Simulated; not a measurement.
# S8Mo6Yb, PBE: a self-consistent calculation at fixed positions

Program: an electronic-structure code (development build), plane waves with its own PAW datasets. The cell is strained, with displaced atoms. It was generated, and needn't be a real material.

## Input

Lengths are in Å, energies in eV and positions fractional. Keys for the starting density, mixing and convergence are left out.

```yaml
crystal:
  lattice:
    - [6.642072, 0.002003, -0.000571]
    - [0.074566, 6.640175, -2.0e-06]
    - [0.072014, 0.071786, 6.64035]
  atoms:
    - { symbol: S, position: [0.238977, 0.239501, 0.226684] }
    - { symbol: S, position: [0.734734, 0.758051, 0.775392] }
    - { symbol: S, position: [0.389332, 0.112851, 0.739749] }
    - { symbol: S, position: [0.748424, 0.373382, 0.114] }
    - { symbol: S, position: [0.121874, 0.745482, 0.379392] }
    - { symbol: S, position: [0.643338, 0.866491, 0.251445] }
    - { symbol: S, position: [0.267364, 0.617056, 0.89841] }
    - { symbol: S, position: [0.87709, 0.256272, 0.620654] }
    - { symbol: Mo, position: [0.209932, 0.404005, 0.54578] }
    - { symbol: Mo, position: [0.566389, 0.227316, 0.418518] }
    - { symbol: Mo, position: [0.404468, 0.570855, 0.245893] }
    - { symbol: Mo, position: [0.771589, 0.60364, 0.456768] }
    - { symbol: Mo, position: [0.438748, 0.778413, 0.596841] }
    - { symbol: Mo, position: [0.581427, 0.45007, 0.737208] }
    - { symbol: Yb, position: [0.00308, 0.99449, 0.006156] }
kpoints:
  mp_grid: { grid: [3, 3, 3], shift: [0.5, 0.5, 0.5] }
magnetization:
  spin_polarized: false
scf:
  occupations: { method: fermi_dirac }
  lower_state_search: "off"
hamiltonian:
  pseudopotentials: { kind: paw }
  xc: pbe
basis:
  ecutwfc: 420
```

## Result

- Free energy: -50759.2081 eV per cell, -3383.9472 eV per atom (its zero depends on the PAW datasets)
- Energy extrapolated to zero smearing: -50759.0200 eV per cell
- Valence electrons: 156
- k-points at the start of the run: 14
- Spin: not polarised

Electrons near each atom are the smooth valence density's integral over a sphere (radii in Å: S 1.32, Mo 1.40, Yb 1.40). The spheres may overlap, only waves up to 11 Å⁻¹ are summed, and the values aren't ionic charges.

| Atom | Electrons |
|---|---|
| S 1 | 5.48 |
| S 2 | 5.68 |
| S 3 | 5.45 |
| S 4 | 5.29 |
| S 5 | 5.50 |
| S 6 | 5.46 |
| S 7 | 5.40 |
| S 8 | 5.50 |
| Mo 9 | 12.76 |
| Mo 10 | 12.77 |
| Mo 11 | 12.86 |
| Mo 12 | 12.97 |
| Mo 13 | 12.96 |
| Mo 14 | 13.08 |
| Yb 15 | 21.90 |

Long-wave Fourier components of the smooth valence density, as the integral over the cell of the density times exp(-iG·r), in electrons:

| h k l | d, Å | Re | Im |
|---|---|---|---|
| 1 0 0 | 6.641 | -17.4 | 0.08 |
| 0 0 1 | 6.640 | -21.4 | -0.05 |
| 0 1 0 | 6.640 | -16.7 | 2.87 |
| 1 1 0 | 4.723 | 25.5 | -1.50 |
| 1 0 1 | 4.721 | 26.4 | -5.11 |
| 0 1 1 | 4.721 | 29.4 | 0.62 |
| 1 0 -1 | 4.671 | 30.8 | 1.66 |
| 0 1 -1 | 4.670 | 29.8 | 2.18 |
| 1 -1 0 | 4.669 | 27.0 | 2.06 |
| 1 1 1 | 3.877 | 37.2 | -0.74 |
| 1 1 -1 | 3.821 | 16.9 | 1.90 |
| 1 -1 -1 | 3.820 | 18.2 | 1.02 |
| 1 -1 1 | 3.819 | 21.4 | -0.30 |
| 2 0 0 | 3.321 | 9.01 | -2.58 |

This state isn't known to be the ground state.
